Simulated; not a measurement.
# Re4Si4, PBE +U with spin-orbit coupling: a self-consistent calculation at fixed positions

Program: an electronic-structure code (development build), plane waves with its own PAW datasets. The cell is strained, with displaced atoms. It was generated, and needn't be a real material.

## Input

Lengths are in Å, energies in eV and positions fractional. Keys for the starting density, mixing and convergence are left out.

```yaml
crystal:
  lattice:
    - [4.889612, 0.003775, -0.002063]
    - [0.003775, 4.890533, 0.007858]
    - [-0.002063, 0.007858, 4.882121]
  atoms:
    - { symbol: Re, position: [0.182948, 0.176214, 0.115843], spin: 2, spin_axis: [-0.00042, 0.00161, 1.0] }
    - { symbol: Re, position: [0.38912, 0.859007, 0.695189], spin: 2, spin_axis: [-0.00042, 0.00161, 1.0] }
    - { symbol: Re, position: [0.636044, 0.414903, 0.824514], spin: 2, spin_axis: [-0.00042, 0.00161, 1.0] }
    - { symbol: Re, position: [0.86526, 0.650158, 0.366638], spin: 2, spin_axis: [-0.00042, 0.00161, 1.0] }
    - { symbol: Si, position: [0.801897, 0.873133, 0.857203] }
    - { symbol: Si, position: [0.673023, 0.129718, 0.325271] }
    - { symbol: Si, position: [0.336348, 0.629316, 0.097164] }
    - { symbol: Si, position: [0.158749, 0.352442, 0.66971] }
kpoints:
  mp_grid: { grid: [4, 4, 4], shift: [0.5, 0.5, 0.0] }
magnetization:
  noncollinear: true
  spin_orbit: true
scf:
  occupations: { method: gaussian, width: 0.0787 }
hamiltonian:
  pseudopotentials: { kind: paw_fr }
  xc: pbe
  hubbard:
    sites: [{ species: Re, l: d, u_eff: 2.23 }]
    projectors: all-electron-ortho-atomic
basis:
  ecutwfc: 420
```

## Result

- Free energy: -46110.9557 eV per cell, -5763.8695 eV per atom (its zero depends on the PAW datasets)
- Energy extrapolated to zero smearing: -46110.9478 eV per cell
- Valence electrons: 76
- k-points at the start of the run: 64
- Spin: spinor wavefunctions, with every site's spin moment under 0.01 μB

Electrons near each atom are the smooth valence density's integral over a sphere (radii in Å: Re 1.40, Si 1.40). The spheres may overlap, only waves up to 11 Å⁻¹ are summed, and the values aren't ionic charges.

| Atom | Electrons |
|---|---|
| Re 1 | 13.92 |
| Re 2 | 14.16 |
| Re 3 | 14.12 |
| Re 4 | 13.73 |
| Si 5 | 4.13 |
| Si 6 | 3.57 |
| Si 7 | 4.30 |
| Si 8 | 3.92 |

Eigenvalues of the Hubbard occupation matrices (spin and orbital together):

- Re 1 5d: 0.54 0.54 0.56 0.56 0.60 0.60 0.71 0.71 0.73 0.73
- Re 2 5d: 0.49 0.49 0.56 0.57 0.62 0.62 0.70 0.70 0.75 0.75
- Re 3 5d: 0.53 0.53 0.57 0.57 0.59 0.59 0.70 0.70 0.72 0.72
- Re 4 5d: 0.50 0.50 0.56 0.56 0.61 0.61 0.70 0.70 0.73 0.73

Long-wave Fourier components of the smooth valence density, as the integral over the cell of the density times exp(-iG·r), in electrons:

| h k l | d, Å | Re | Im |
|---|---|---|---|
| 0 1 0 | 4.891 | -4.17 | 1.94 |
| 1 0 0 | 4.890 | -4.50 | -0.31 |
| 0 0 1 | 4.882 | 3.57 | 5.53 |
| 0 1 1 | 3.461 | -1.82 | -14.1 |
| 1 1 0 | 3.461 | -6.64 | -15.7 |
| 1 0 -1 | 3.456 | -1.44 | 11.3 |
| 1 -1 0 | 3.455 | 4.04 | -13.1 |
| 1 0 1 | 3.453 | -2.83 | -23.7 |
| 0 1 -1 | 3.450 | 3.68 | -12.8 |
| 1 1 1 | 2.825 | 11.8 | 10.4 |
| 1 -1 -1 | 2.824 | 9.18 | 11.9 |
| 1 1 -1 | 2.821 | -0.81 | -16.9 |
| 1 -1 1 | 2.817 | 7.52 | -9.09 |
| 0 2 0 | 2.445 | -4.11 | 0.83 |

This state isn't known to be the ground state.
